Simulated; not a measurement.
# Li4Mn2Si2O8, a composed functional +U: a self-consistent calculation at fixed positions

Program: an electronic-structure code (development build), plane waves with its own PAW datasets. The cell is a slab in vacuum. It was generated, and needn't be a real material.

## Input

Lengths are in Å, energies in eV and positions fractional. Keys for the starting density, mixing and convergence are left out.

```yaml
crystal:
  lattice:
    - [7.590707, 0.0, 0.0]
    - [0.003779, -6.447307, 0.0]
    - [0.0, 0.0, 10.876095]
  atoms:
    - { symbol: Li, position: [0.873047, 0.724571, 0.051877] }
    - { symbol: Li, position: [0.320378, 0.716605, 0.110231] }
    - { symbol: Li, position: [0.895938, 0.278919, 0.036046] }
    - { symbol: Li, position: [0.31157, 0.289125, 0.086055] }
    - { symbol: Mn, position: [0.616124, 0.502872, 0.200992], spin: 4.5 }
    - { symbol: Mn, position: [0.03322, 0.998994, 0.243807], spin: 4.5 }
    - { symbol: Si, position: [0.613154, 0.018593, 0.227424] }
    - { symbol: Si, position: [0.001476, 0.482624, 0.270789] }
    - { symbol: O, position: [0.869265, 0.455715, 0.12926] }
    - { symbol: O, position: [0.444269, 0.004455, 0.116122] }
    - { symbol: O, position: [0.470539, 0.498984, 0.054227] }
    - { symbol: O, position: [0.805938, 0.978766, 0.160024] }
    - { symbol: O, position: [0.611941, 0.750769, 0.280286] }
    - { symbol: O, position: [0.138377, 0.690971, 0.245125] }
    - { symbol: O, position: [0.555355, 0.234598, 0.293224] }
    - { symbol: O, position: [0.143569, 0.276592, 0.279207] }
kpoints:
  mp_grid: { grid: [3, 3, 1], shift: [0.5, 0.5, 0.0] }
magnetization:
  spin_polarized: true
scf:
  occupations: { method: fermi_dirac }
hamiltonian:
  pseudopotentials: { kind: paw }
  xc:
    exchange: { pbe: { weight: 1.0, kappa: 1.286, mu: 0.1338 } }
    correlation: { pbe: { weight: 1.0, beta: 0.065 } }
  hubbard:
    projectors: all-electron-ortho-atomic
    sites: [{ species: Mn, l: d, u_eff: 5.89 }]
basis:
  ecutwfc: 420
```

## Result

- Free energy: -14286.2396 eV per cell, -892.8900 eV per atom (its zero depends on the PAW datasets)
- Energy extrapolated to zero smearing: -14286.1989 eV per cell
- Valence electrons: 98
- k-points at the start of the run: 5
- Spin: collinear
- Total spin moment of the cell: about 8.0 μB

Electrons near each atom are the smooth valence density's integral over a sphere (radii in Å: Li 1.40, Mn 1.40, Si 1.40, O 0.95). The spheres may overlap, only waves up to 11 Å⁻¹ are summed, and the values aren't ionic charges. The spin moments are the program's own, from other spheres that don't overlap.

| Atom | Electrons | Spin moment, μB |
|---|---|---|
| Li 1 | 2.85 | 0.00 |
| Li 2 | 3.22 | 0.00 |
| Li 3 | 4.04 | 0.00 |
| Li 4 | 3.06 | 0.00 |
| Mn 5 | 14.72 | 3.54 |
| Mn 6 | 14.15 | 3.96 |
| Si 7 | 5.98 | 0.01 |
| Si 8 | 4.72 | -0.09 |
| O 9 | 5.79 | -0.03 |
| O 10 | 5.64 | -0.09 |
| O 11 | 5.58 | -0.20 |
| O 12 | 5.81 | 0.02 |
| O 13 | 5.69 | -0.16 |
| O 14 | 5.69 | -0.07 |
| O 15 | 5.73 | -0.06 |
| O 16 | 5.68 | -0.09 |

Long-wave Fourier components of the smooth valence density, as its integral over the cell times exp(-iG·r), in electrons:

| h k l | d, Å | Re | Im |
|---|---|---|---|
| 0 0 1 | 10.876 | 28.3 | -78.7 |
| 1 0 0 | 7.591 | -2.89 | 10.3 |
| 0 1 0 | 6.447 | -4.53 | -1.57 |
| 1 0 1 | 6.225 | 2.85 | 4.24 |
| 1 0 -1 | 6.225 | -14.0 | 5.88 |
| 0 1 1 | 5.546 | -6.72 | 0.80 |
| 0 1 -1 | 5.546 | -5.82 | 0.59 |
| 0 0 2 | 5.438 | -41.3 | -29.0 |
| 1 1 0 | 4.915 | 11.8 | -6.50 |
| 1 -1 0 | 4.913 | 15.5 | -6.19 |
| 1 1 1 | 4.479 | -1.41 | -13.6 |
| 1 1 -1 | 4.479 | 9.61 | 7.40 |
| 1 -1 1 | 4.477 | -3.93 | -15.9 |
| 1 -1 -1 | 4.477 | 7.90 | 11.9 |

This state isn't known to be the ground state.
